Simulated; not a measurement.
# La2Mo2Ge6, PBE: a self-consistent calculation at fixed positions

Program: an electronic-structure code (development build), plane waves with its own PAW datasets. The cell is a known structure type with other elements put in, then strained and with its atoms displaced. It was generated, and needn't be a real material.

## Input

Lengths are in Å, energies in eV and positions fractional. Keys for the starting density, mixing and convergence are left out.

```yaml
crystal:
  lattice:
    - [3.090822, 5.56841, 0.078136]
    - [-3.019588, 5.527283, 0.040188]
    - [0.035289, 0.063528, 5.965161]
  atoms:
    - { symbol: La, position: [0.375255, 0.325442, 0.774285] }
    - { symbol: La, position: [0.67819, 0.655201, 0.223293] }
    - { symbol: Mo, position: [0.981743, 0.020931, 0.023893] }
    - { symbol: Mo, position: [0.97922, 0.03511, 0.51437] }
    - { symbol: Ge, position: [0.212611, 0.153299, 0.259553] }
    - { symbol: Ge, position: [0.783956, 0.356527, 0.764348] }
    - { symbol: Ge, position: [0.625414, 0.231172, 0.276153] }
    - { symbol: Ge, position: [0.861361, 0.791875, 0.736136] }
    - { symbol: Ge, position: [0.135422, 0.650551, 0.243057] }
    - { symbol: Ge, position: [0.474995, 0.719784, 0.766896] }
kpoints:
  mp_grid: { grid: [4, 4, 3], shift: [0.5, 0.0, 0.0] }
magnetization:
  spin_polarized: false
scf:
  occupations: { method: fermi_dirac }
  lower_state_search: "off"
hamiltonian:
  pseudopotentials: { kind: paw }
  xc: pbe
basis:
  ecutwfc: 420
```

## Result

- Free energy: -48182.1380 eV per cell, -4818.2138 eV per atom (its zero depends on the PAW datasets)
- Energy extrapolated to zero smearing: -48182.0220 eV per cell
- Valence electrons: 134
- k-points at the start of the run: 24
- Spin: not polarised

Electrons near each atom are the smooth valence density's integral over a sphere (radii in Å: La 1.40, Mo 1.40, Ge 1.40). The spheres may overlap, only waves up to 11 Å⁻¹ are summed, and the values aren't ionic charges.

| Atom | Electrons |
|---|---|
| La 1 | 8.30 |
| La 2 | 8.27 |
| Mo 3 | 12.96 |
| Mo 4 | 13.03 |
| Ge 5 | 13.10 |
| Ge 6 | 13.88 |
| Ge 7 | 13.23 |
| Ge 8 | 13.11 |
| Ge 9 | 13.09 |
| Ge 10 | 13.33 |

Long-wave Fourier components of the smooth valence density, as its integral over the cell times exp(-iG·r), in electrons:

| h k l | d, Å | Re | Im |
|---|---|---|---|
| 0 0 1 | 5.964 | 1.67 | -0.66 |
| 1 1 0 | 5.546 | 24.1 | 0.89 |
| 1 0 0 | 5.381 | 14.6 | 11.4 |
| 0 1 0 | 5.323 | 9.25 | -2.56 |
| 1 1 1 | 4.105 | 10.4 | 0.77 |
| 1 0 1 | 4.037 | -20.8 | -6.74 |
| 1 1 -1 | 4.019 | -10.1 | -5.58 |
| 0 1 -1 | 3.971 | 10.9 | 10.3 |
| 0 1 1 | 3.971 | -16.7 | -4.09 |
| 1 0 -1 | 3.955 | 18.2 | 4.97 |
| 2 1 0 | 3.182 | 8.66 | 21.5 |
| 1 2 0 | 3.145 | 2.92 | -10.5 |
| 1 -1 0 | 3.055 | 14.8 | -6.30 |
| 0 0 2 | 2.982 | -49.2 | 1.65 |

This state isn't known to be the ground state.
